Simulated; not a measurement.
# Er2F2Cl2, a composed functional: a self-consistent calculation at fixed positions

Program: an electronic-structure code (development build), plane waves with its own PAW datasets. The cell is a known structure type with other elements put in, then strained and with its atoms displaced. It was generated, and needn't be a real material.

## Input

Lengths are in Å, energies in eV and positions fractional. Keys for the starting density, mixing and convergence are left out.

```yaml
crystal:
  lattice:
    - [4.01048, 0.029052, -0.036548]
    - [0.029052, 4.103534, 0.084557]
    - [-0.061635, 0.142596, 7.024742]
  atoms:
    - { symbol: Er, position: [0.260578, 0.256513, 0.204517] }
    - { symbol: Er, position: [0.735313, 0.735544, 0.782676] }
    - { symbol: F, position: [0.751214, 0.22959, 0.012346] }
    - { symbol: F, position: [0.267108, 0.735484, 0.989573] }
    - { symbol: Cl, position: [0.262324, 0.276954, 0.635622] }
    - { symbol: Cl, position: [0.743398, 0.772863, 0.380546] }
kpoints:
  mp_grid: { grid: [5, 5, 3], shift: [0.0, 0.5, 0.5] }
magnetization:
  spin_polarized: false
scf:
  occupations: { method: fermi_dirac }
  lower_state_search: "off"
hamiltonian:
  pseudopotentials: { kind: paw }
  xc: { exchange: rpw86, correlation: pbe }
basis:
  ecutwfc: 420
```

## Result

- Free energy: -28140.1363 eV per cell, -4690.0227 eV per atom (its zero depends on the PAW datasets)
- Energy extrapolated to zero smearing: -28139.5725 eV per cell
- Valence electrons: 72
- k-points at the start of the run: 38
- Spin: not polarised

Electrons near each atom are the smooth valence density's integral over a sphere (radii in Å: Er 1.40, F 0.96, Cl 1.28). The spheres may overlap, only waves up to 11 Å⁻¹ are summed, and the values aren't ionic charges.

| Atom | Electrons |
|---|---|
| Er 1 | 19.95 |
| Er 2 | 19.96 |
| F 3 | 6.71 |
| F 4 | 6.71 |
| Cl 5 | 6.26 |
| Cl 6 | 6.26 |

Long-wave Fourier components of the smooth valence density, as its integral over the cell times exp(-iG·r), in electrons:

| h k l | d, Å | Re | Im |
|---|---|---|---|
| 0 0 1 | 7.019 | 14.5 | 0.75 |
| 0 1 0 | 4.101 | -2.15 | -0.01 |
| 1 0 0 | 4.010 | -3.90 | 0.02 |
| 0 1 1 | 3.606 | -26.2 | -3.50 |
| 0 0 2 | 3.510 | -16.7 | -2.38 |
| 1 0 -1 | 3.510 | 23.1 | -0.95 |
| 0 1 -1 | 3.479 | 25.4 | 0.31 |
| 1 0 1 | 3.454 | -24.6 | -2.13 |
| 1 1 0 | 2.888 | -24.2 | 0.66 |
| 1 -1 0 | 2.846 | 24.3 | 2.35 |
| 0 1 2 | 2.722 | -18.4 | 0.27 |
| 1 1 1 | 2.686 | 11.3 | -0.59 |
| 1 -1 -1 | 2.676 | -7.43 | 0.48 |
| 1 0 -2 | 2.665 | 18.4 | -0.40 |

This state isn't known to be the ground state.
